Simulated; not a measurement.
# Mg4Li2Pb4Au2Na4, r2SCAN: a self-consistent calculation at fixed positions

Program: an electronic-structure code (development build), plane waves with its own PAW datasets. The cell is a stack of two films. It was generated, and needn't be a real material.

## Input

Lengths are in Å, energies in eV and positions fractional. Keys for the starting density, mixing and convergence are left out.

```yaml
crystal:
  lattice:
    - [4.943829, -0.003488, -0.083566]
    - [-2.474935, 4.239615, -0.050487]
    - [-0.316334, -0.403315, 18.623892]
  atoms:
    - { symbol: Mg, position: [0.201181, 0.201506, 0.068658] }
    - { symbol: Mg, position: [0.521852, 0.857302, 0.258747] }
    - { symbol: Li, position: [0.505361, 0.855489, 0.118503] }
    - { symbol: Li, position: [0.855982, 0.532193, 0.301876] }
    - { symbol: Pb, position: [0.853638, 0.5284, 0.163499] }
    - { symbol: Pb, position: [0.180121, 0.196485, 0.355177] }
    - { symbol: Au, position: [0.868399, 0.540699, 0.026009] }
    - { symbol: Au, position: [0.207893, 0.206158, 0.212472] }
    - { symbol: Na, position: [0.477888, 0.194474, 0.540929] }
    - { symbol: Na, position: [0.804206, 0.853348, 0.842074] }
    - { symbol: Na, position: [0.468238, 0.178418, 0.747251] }
    - { symbol: Na, position: [0.81641, 0.851809, 0.446371] }
    - { symbol: Mg, position: [0.126232, 0.505604, 0.937563] }
    - { symbol: Mg, position: [0.137863, 0.518065, 0.640185] }
    - { symbol: Pb, position: [0.475433, 0.191856, 0.942645] }
    - { symbol: Pb, position: [0.824139, 0.887528, 0.641179] }
kpoints:
  mp_grid: { grid: [4, 4, 1], shift: [0.0, 0.5, 0.0] }
magnetization:
  spin_polarized: false
scf:
  occupations: { method: fermi_dirac }
  lower_state_search: "off"
hamiltonian:
  pseudopotentials: { kind: paw }
  xc: r2scan
basis:
  ecutwfc: 500
```

## Result

- Free energy: -88080.5460 eV per cell, -5505.0341 eV per atom (its zero depends on the PAW datasets)
- Energy extrapolated to zero smearing: -88080.4868 eV per cell
- Valence electrons: 176
- k-points at the start of the run: 8
- Spin: not polarised

Electrons near each atom are the smooth valence density's integral over a sphere (radii in Å: Mg 1.40, Li 1.40, Pb 1.40, Au 1.40, Na 1.40). The spheres may overlap, only waves up to 11 Å⁻¹ are summed, and the values aren't ionic charges.

| Atom | Electrons |
|---|---|
| Mg 1 | 9.00 |
| Mg 2 | 8.83 |
| Li 3 | 2.63 |
| Li 4 | 2.73 |
| Pb 5 | 12.25 |
| Pb 6 | 12.19 |
| Au 7 | 18.35 |
| Au 8 | 17.97 |
| Na 9 | 8.22 |
| Na 10 | 8.23 |
| Na 11 | 8.21 |
| Na 12 | 8.38 |
| Mg 13 | 9.46 |
| Mg 14 | 8.91 |
| Pb 15 | 12.45 |
| Pb 16 | 12.20 |

Long-wave Fourier components of the smooth valence density, as its integral over the cell times exp(-iG·r), in electrons:

| h k l | d, Å | Re | Im |
|---|---|---|---|
| 0 0 1 | 18.603 | 25.9 | -20.1 |
| 0 0 2 | 9.301 | 0.72 | -18.2 |
| 0 0 3 | 6.201 | 17.5 | 19.7 |
| 0 0 4 | 4.651 | 2.87 | 16.2 |
| 1 -1 0 | 4.273 | 21.6 | -19.8 |
| 1 0 0 | 4.264 | 14.3 | -2.61 |
| 0 1 0 | 4.235 | -0.26 | -20.9 |
| 1 0 -1 | 4.203 | 21.8 | 7.92 |
| 1 -1 -1 | 4.171 | -14.7 | -5.89 |
| 0 1 -1 | 4.169 | -13.2 | -11.2 |
| 1 -1 1 | 4.158 | -16.7 | -33.0 |
| 1 0 1 | 4.110 | -6.53 | -9.24 |
| 0 1 1 | 4.091 | -35.6 | -4.37 |
| 1 0 -2 | 3.953 | 5.52 | 20.2 |

This state isn't known to be the ground state.
